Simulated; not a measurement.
# Ga2CdS3Zn, PBE: a self-consistent calculation at fixed positions

Program: an electronic-structure code (development build), plane waves with its own PAW datasets. The cell is a crystal's, with a point defect. It was generated, and needn't be a real material.

## Input

Lengths are in Å, energies in eV and positions fractional. Keys for the starting density, mixing and convergence are left out.

```yaml
crystal:
  lattice:
    - [0.044046, 5.553357, 0.022031]
    - [5.453951, 0.044046, -0.133896]
    - [2.869951, 2.7788, -5.149558]
  atoms:
    - { symbol: Ga, position: [0.515268, 0.5061, 0.986819] }
    - { symbol: Ga, position: [0.755888, 0.255429, 0.503791] }
    - { symbol: Cd, position: [0.998958, 0.992652, 0.006534] }
    - { symbol: S, position: [0.429042, 0.418596, 0.716995] }
    - { symbol: Zn, position: [0.592231, 0.131141, 0.268909] }
    - { symbol: S, position: [0.870435, 0.847321, 0.731078] }
    - { symbol: S, position: [0.119313, 0.614611, 0.289411] }
kpoints:
  mp_grid: { grid: [4, 4, 4], shift: [0.5, 0.5, 0.0] }
magnetization:
  spin_polarized: false
scf:
  occupations: { method: fermi_dirac }
  lower_state_search: "off"
hamiltonian:
  pseudopotentials: { kind: paw }
  xc: pbe
basis:
  ecutwfc: 420
```

## Result

- Free energy: -21846.6137 eV per cell, -3120.9448 eV per atom (its zero depends on the PAW datasets)
- Energy extrapolated to zero smearing: -21846.5676 eV per cell
- Valence electrons: 76
- k-points at the start of the run: 32
- Spin: not polarised

Electrons near each atom are the smooth valence density's integral over a sphere (radii in Å: Ga 1.40, Cd 1.40, S 1.32, Zn 1.40). The spheres may overlap, only waves up to 11 Å⁻¹ are summed, and the values aren't ionic charges.

| Atom | Electrons |
|---|---|
| Ga 1 | 12.47 |
| Ga 2 | 12.42 |
| Cd 3 | 18.84 |
| S 4 | 5.41 |
| Zn 5 | 11.34 |
| S 6 | 5.45 |
| S 7 | 5.38 |

Long-wave Fourier components of the smooth valence density, as its integral over the cell times exp(-iG·r), in electrons:

| h k l | d, Å | Re | Im |
|---|---|---|---|
| 0 0 1 | 5.089 | 13.2 | -5.34 |
| 0 1 1 | 4.903 | 0.87 | 5.79 |
| 1 0 0 | 4.892 | 0.01 | 16.1 |
| 1 0 1 | 4.857 | 7.17 | -6.84 |
| 0 1 0 | 4.710 | 7.68 | -12.9 |
| 1 1 1 | 3.921 | 21.8 | 0.72 |
| 1 -1 0 | 3.858 | 9.82 | -4.16 |
| 1 1 2 | 3.150 | 31.3 | -17.7 |
| 1 -1 -1 | 3.135 | 34.4 | -17.5 |
| 1 1 0 | 3.064 | 31.2 | 15.2 |
| 1 -1 1 | 3.017 | 30.9 | 15.0 |
| 0 1 2 | 2.945 | 1.15 | -5.94 |
| 1 0 -1 | 2.906 | 2.70 | -11.4 |
| 1 0 2 | 2.884 | 10.1 | 3.35 |

This state isn't known to be the ground state.
